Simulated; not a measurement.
# Pt4In2Sr4, PBE: a self-consistent calculation at fixed positions

Program: an electronic-structure code (development build), plane waves with its own PAW datasets. The cell matches entry 7222640 of the Crystallography Open Database, at 1.000 times its volume per atom.

## Input

Lengths are in Å, energies in eV and positions fractional. Keys for the starting density, mixing and convergence are left out.

```yaml
crystal:
  lattice:
    - [5.134008, 2.995005, 0.0]
    - [5.134008, -2.995005, 0.0]
    - [1.891763, 0.0, -8.084633]
  atoms:
    - { symbol: Pt, position: [0.27382, 0.99836, 0.99744] }
    - { symbol: Pt, position: [0.00164, 0.72618, 0.50256] }
    - { symbol: Pt, position: [0.72618, 0.00164, 0.00256] }
    - { symbol: Pt, position: [0.99836, 0.27382, 0.49744] }
    - { symbol: In, position: [0.1312, 0.8688, 0.75] }
    - { symbol: In, position: [0.8688, 0.1312, 0.25] }
    - { symbol: Sr, position: [0.49302, 0.21062, 0.64778] }
    - { symbol: Sr, position: [0.78938, 0.50698, 0.85222] }
    - { symbol: Sr, position: [0.50698, 0.78938, 0.35222] }
    - { symbol: Sr, position: [0.21062, 0.49302, 0.14778] }
kpoints:
  mp_grid: { grid: [4, 4, 3], shift: [0.0, 0.0, 0.5] }
magnetization:
  spin_polarized: false
scf:
  occupations: { method: fermi_dirac }
  lower_state_search: "off"
hamiltonian:
  pseudopotentials: { kind: paw }
  xc: pbe
basis:
  ecutwfc: 420
```

## Result

- Free energy: -75472.7419 eV per cell, -7547.2742 eV per atom (its zero depends on the PAW datasets)
- Energy extrapolated to zero smearing: -75472.6690 eV per cell
- Valence electrons: 138
- k-points at the start of the run: 17
- Spin: not polarised

Electrons near each atom are the smooth valence density's integral over a sphere (radii in Å: Pt 1.40, In 1.40, Sr 1.40). The spheres may overlap, only waves up to 11 Å⁻¹ are summed, and the values aren't ionic charges.

| Atom | Electrons |
|---|---|
| Pt 1 | 16.97 |
| Pt 2 | 16.97 |
| Pt 3 | 16.97 |
| Pt 4 | 16.97 |
| In 5 | 11.62 |
| In 6 | 11.62 |
| Sr 7 | 8.08 |
| Sr 8 | 8.08 |
| Sr 9 | 8.08 |
| Sr 10 | 8.08 |

Long-wave Fourier components of the smooth valence density, as its integral over the cell times exp(-iG·r), in electrons:

| h k l | d, Å | Re | Im |
|---|---|---|---|
| 0 1 0 | 5.138 | 29.1 | 0.00 |
| 1 0 0 | 5.138 | 29.1 | 0.00 |
| 1 1 0 | 4.999 | 4.26 | 0.00 |
| 0 1 1 | 4.587 | 17.9 | 0.00 |
| 1 0 1 | 4.587 | -17.9 | 0.00 |
| 0 1 -1 | 4.123 | 27.3 | 0.00 |
| 1 0 -1 | 4.123 | -27.3 | 0.00 |
| 0 0 2 | 4.042 | 28.4 | 0.00 |
| 1 1 2 | 3.565 | -0.42 | 0.00 |
| 0 1 2 | 3.375 | 1.88 | 0.00 |
| 1 0 2 | 3.375 | 1.88 | 0.00 |
| 0 1 -2 | 3.010 | 18.6 | 0.00 |
| 1 0 -2 | 3.010 | 18.6 | 0.00 |
| 1 -1 0 | 2.995 | -11.9 | 0.00 |

This state isn't known to be the ground state.
